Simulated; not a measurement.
# In2Rb2Te8, r2SCAN: a self-consistent calculation at fixed positions

Program: an electronic-structure code (development build), plane waves with its own PAW datasets. The cell is a known structure type with other elements put in, at an estimated volume. It was generated, and needn't be a real material.

## Input

Lengths are in Å, energies in eV and positions fractional. Keys for the starting density, mixing and convergence are left out.

```yaml
crystal:
  lattice:
    - [6.814531, 0.0, 0.0]
    - [0.0, 6.814531, 0.0]
    - [0.0, 0.0, 8.913803]
  atoms:
    - { symbol: In, position: [0.25, 0.25, 0.5] }
    - { symbol: In, position: [0.75, 0.75, 0.5] }
    - { symbol: Rb, position: [0.25, 0.25, 0.0] }
    - { symbol: Rb, position: [0.75, 0.75, 0.0] }
    - { symbol: Te, position: [0.60843, 0.10843, 0.29229] }
    - { symbol: Te, position: [0.39157, 0.60843, 0.29229] }
    - { symbol: Te, position: [0.89157, 0.39157, 0.29229] }
    - { symbol: Te, position: [0.10843, 0.89157, 0.29229] }
    - { symbol: Te, position: [0.60843, 0.39157, 0.70771] }
    - { symbol: Te, position: [0.39157, 0.89157, 0.70771] }
    - { symbol: Te, position: [0.89157, 0.10843, 0.70771] }
    - { symbol: Te, position: [0.10843, 0.60843, 0.70771] }
kpoints:
  mp_grid: { grid: [3, 3, 2], shift: [0.0, 0.0, 0.0] }
magnetization:
  spin_polarized: false
scf:
  occupations: { method: fermi_dirac, width: 0.0721 }
  lower_state_search: "off"
hamiltonian:
  pseudopotentials: { kind: paw }
  xc: r2scan
basis:
  ecutwfc: 500
```

## Result

- Free energy: -73743.3928 eV per cell, -6145.2827 eV per atom (its zero depends on the PAW datasets)
- Energy extrapolated to zero smearing: -73743.3617 eV per cell
- Valence electrons: 172
- k-points at the start of the run: 6
- Spin: not polarised

Electrons near each atom are the smooth valence density's integral over a sphere (radii in Å: In 1.40, Rb 1.40, Te 1.40). The spheres may overlap, only waves up to 11 Å⁻¹ are summed, and the values aren't ionic charges.

| Atom | Electrons |
|---|---|
| In 1 | 11.22 |
| In 2 | 11.22 |
| Rb 3 | 7.47 |
| Rb 4 | 7.47 |
| Te 5 | 14.08 |
| Te 6 | 14.08 |
| Te 7 | 14.08 |
| Te 8 | 14.08 |
| Te 9 | 14.08 |
| Te 10 | 14.08 |
| Te 11 | 14.08 |
| Te 12 | 14.08 |

Long-wave Fourier components of the smooth valence density, as its integral over the cell times exp(-iG·r), in electrons:

| h k l | d, Å | Re | Im |
|---|---|---|---|
| 0 0 1 | 8.914 | -39.3 | 0.00 |
| 1 1 0 | 4.819 | 7.24 | 0.00 |
| 1 -1 0 | 4.819 | -7.24 | 0.00 |
| 0 0 2 | 4.457 | -52.6 | 0.00 |
| 1 1 1 | 4.239 | -2.49 | 0.00 |
| 1 1 -1 | 4.239 | -2.49 | 0.00 |
| 1 -1 1 | 4.239 | 2.49 | 0.00 |
| 1 -1 -1 | 4.239 | 2.49 | 0.00 |
| 0 2 0 | 3.407 | -9.00 | 0.00 |
| 2 0 0 | 3.407 | -9.00 | 0.00 |
| 1 1 2 | 3.272 | -52.6 | 0.00 |
| 1 1 -2 | 3.272 | -52.6 | 0.00 |
| 1 -1 2 | 3.272 | 52.6 | 0.00 |
| 1 -1 -2 | 3.272 | 52.6 | 0.00 |

This state isn't known to be the ground state.
